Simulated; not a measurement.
# F6CoSn, PBE: a self-consistent calculation at fixed positions

Program: an electronic-structure code (development build), plane waves with its own PAW datasets. The cell is strained, with displaced atoms. It was generated, and needn't be a real material.

## Input

Lengths are in Å, energies in eV and positions fractional. Keys for the starting density, mixing and convergence are left out.

```yaml
crystal:
  lattice:
    - [5.102512, 0.027676, 0.050151]
    - [-2.527288, 4.378079, -0.100079]
    - [0.028719, -3.00513, 4.41113]
  atoms:
    - { symbol: F, position: [0.451084, 0.227363, 0.235189] }
    - { symbol: F, position: [0.043174, 0.438797, 0.234235] }
    - { symbol: F, position: [0.77872, 0.753841, 0.269217] }
    - { symbol: F, position: [0.600739, 0.761355, 0.744012] }
    - { symbol: F, position: [0.969877, 0.529464, 0.747194] }
    - { symbol: F, position: [0.212104, 0.175394, 0.74149] }
    - { symbol: Co, position: [0.519319, 0.025524, 0.510893] }
    - { symbol: Sn, position: [0.000378, 0.971393, 0.998813] }
kpoints:
  mp_grid: { grid: [4, 5, 4], shift: [0.0, 0.0, 0.0] }
magnetization:
  spin_polarized: false
scf:
  occupations: { method: fermi_dirac }
  lower_state_search: "off"
hamiltonian:
  pseudopotentials: { kind: paw }
  xc: pbe
basis:
  ecutwfc: 420
```

## Result

- Free energy: -15997.0625 eV per cell, -1999.6328 eV per atom (its zero depends on the PAW datasets)
- Energy extrapolated to zero smearing: -15996.9265 eV per cell
- Valence electrons: 73
- k-points at the start of the run: 42
- Spin: not polarised

Electrons near each atom are the smooth valence density's integral over a sphere (radii in Å: F 0.96, Co 1.39, Sn 1.40). The spheres may overlap, only waves up to 11 Å⁻¹ are summed, and the values aren't ionic charges.

| Atom | Electrons |
|---|---|
| F 1 | 6.68 |
| F 2 | 6.72 |
| F 3 | 6.62 |
| F 4 | 6.74 |
| F 5 | 6.77 |
| F 6 | 6.67 |
| Co 7 | 15.78 |
| Sn 8 | 13.01 |

Long-wave Fourier components of the smooth valence density, as the integral over the cell of the density times exp(-iG·r), in electrons:

| h k l | d, Å | Re | Im |
|---|---|---|---|
| 0 0 1 | 4.359 | -4.27 | 1.14 |
| 0 1 -1 | 4.206 | -0.75 | -0.37 |
| 1 0 0 | 4.198 | -0.34 | 3.05 |
| 1 -1 0 | 4.118 | 1.54 | -4.04 |
| 1 -1 1 | 3.705 | 16.5 | -0.80 |
| 1 0 -1 | 3.669 | 18.9 | -3.00 |
| 0 1 0 | 3.587 | 14.9 | -0.98 |
| 0 1 -2 | 2.667 | 27.6 | 0.57 |
| 1 0 1 | 2.631 | 21.5 | -1.78 |
| 1 -1 -1 | 2.579 | 21.0 | -1.31 |
| 1 1 -1 | 2.551 | 6.51 | -0.66 |
| 2 -1 0 | 2.551 | 5.93 | 1.38 |
| 1 -2 1 | 2.526 | 5.11 | 4.04 |
| 1 -1 2 | 2.282 | -8.59 | 2.32 |

This state isn't known to be the ground state. Spin polarisation was switched off, and a magnetic state may lie much lower.
